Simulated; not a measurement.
# F6Mo2, PBE: a self-consistent calculation at fixed positions

Program: an electronic-structure code (development build), plane waves with its own PAW datasets. The cell matches entry 4124659 of the Crystallography Open Database, at 1.006 times its volume per atom.

## Input

Lengths are in Å, energies in eV and positions fractional. Keys for the starting density, mixing and convergence are left out.

```yaml
crystal:
  lattice:
    - [2.397849, -4.633842, 0.0]
    - [2.397849, -1.696518, -4.312115]
    - [5.676366, 0.0, 0.0]
  atoms:
    - { symbol: F, position: [0.38, 0.75, 0.75] }
    - { symbol: F, position: [0.12, 0.38, 0.75] }
    - { symbol: F, position: [0.75, 0.12, 0.75] }
    - { symbol: F, position: [0.62, 0.25, 0.25] }
    - { symbol: F, position: [0.88, 0.62, 0.25] }
    - { symbol: F, position: [0.25, 0.88, 0.25] }
    - { symbol: Mo, position: [0.0, 0.0, 0.0] }
    - { symbol: Mo, position: [0.5, 0.5, 0.5] }
kpoints:
  mp_grid: { grid: [4, 4, 4], shift: [0.0, 0.0, 0.5] }
magnetization:
  spin_polarized: false
scf:
  occupations: { method: fermi_dirac }
  lower_state_search: "off"
hamiltonian:
  pseudopotentials: { kind: paw }
  xc: pbe
basis:
  ecutwfc: 420
```

## Result

- Free energy: -14761.6008 eV per cell, -1845.2001 eV per atom (its zero depends on the PAW datasets)
- Energy extrapolated to zero smearing: -14761.4235 eV per cell
- Valence electrons: 70
- k-points at the start of the run: 10
- Spin: not polarised

Electrons near each atom are the smooth valence density's integral over a sphere (radii in Å: F 0.96, Mo 1.40). The spheres may overlap, only waves up to 11 Å⁻¹ are summed, and the values aren't ionic charges.

| Atom | Electrons |
|---|---|
| F 1 | 6.73 |
| F 2 | 6.73 |
| F 3 | 6.73 |
| F 4 | 6.73 |
| F 5 | 6.73 |
| F 6 | 6.73 |
| Mo 7 | 12.80 |
| Mo 8 | 12.80 |

Long-wave Fourier components of the smooth valence density, as its integral over the cell times exp(-iG·r), in electrons:

| h k l | d, Å | Re | Im |
|---|---|---|---|
| 0 1 1 | 3.830 | 23.0 | 0.00 |
| 1 0 1 | 3.830 | 23.0 | 0.00 |
| 1 1 0 | 3.830 | 23.0 | 0.00 |
| 0 1 -1 | 2.820 | 10.5 | 0.00 |
| 1 1 2 | 2.820 | 10.5 | 0.00 |
| 1 0 -1 | 2.820 | 10.5 | 0.00 |
| 1 2 1 | 2.609 | -1.14 | 0.00 |
| 1 -1 0 | 2.609 | -1.14 | 0.00 |
| 2 1 1 | 2.609 | -1.14 | 0.00 |
| 0 0 2 | 2.406 | -16.4 | 0.00 |
| 1 2 0 | 2.293 | 22.2 | 0.00 |
| 1 2 2 | 2.293 | -22.2 | 0.00 |
| 1 -1 1 | 2.293 | -22.2 | 0.00 |
| 1 -1 -1 | 2.293 | 22.2 | 0.00 |

This state isn't known to be the ground state.
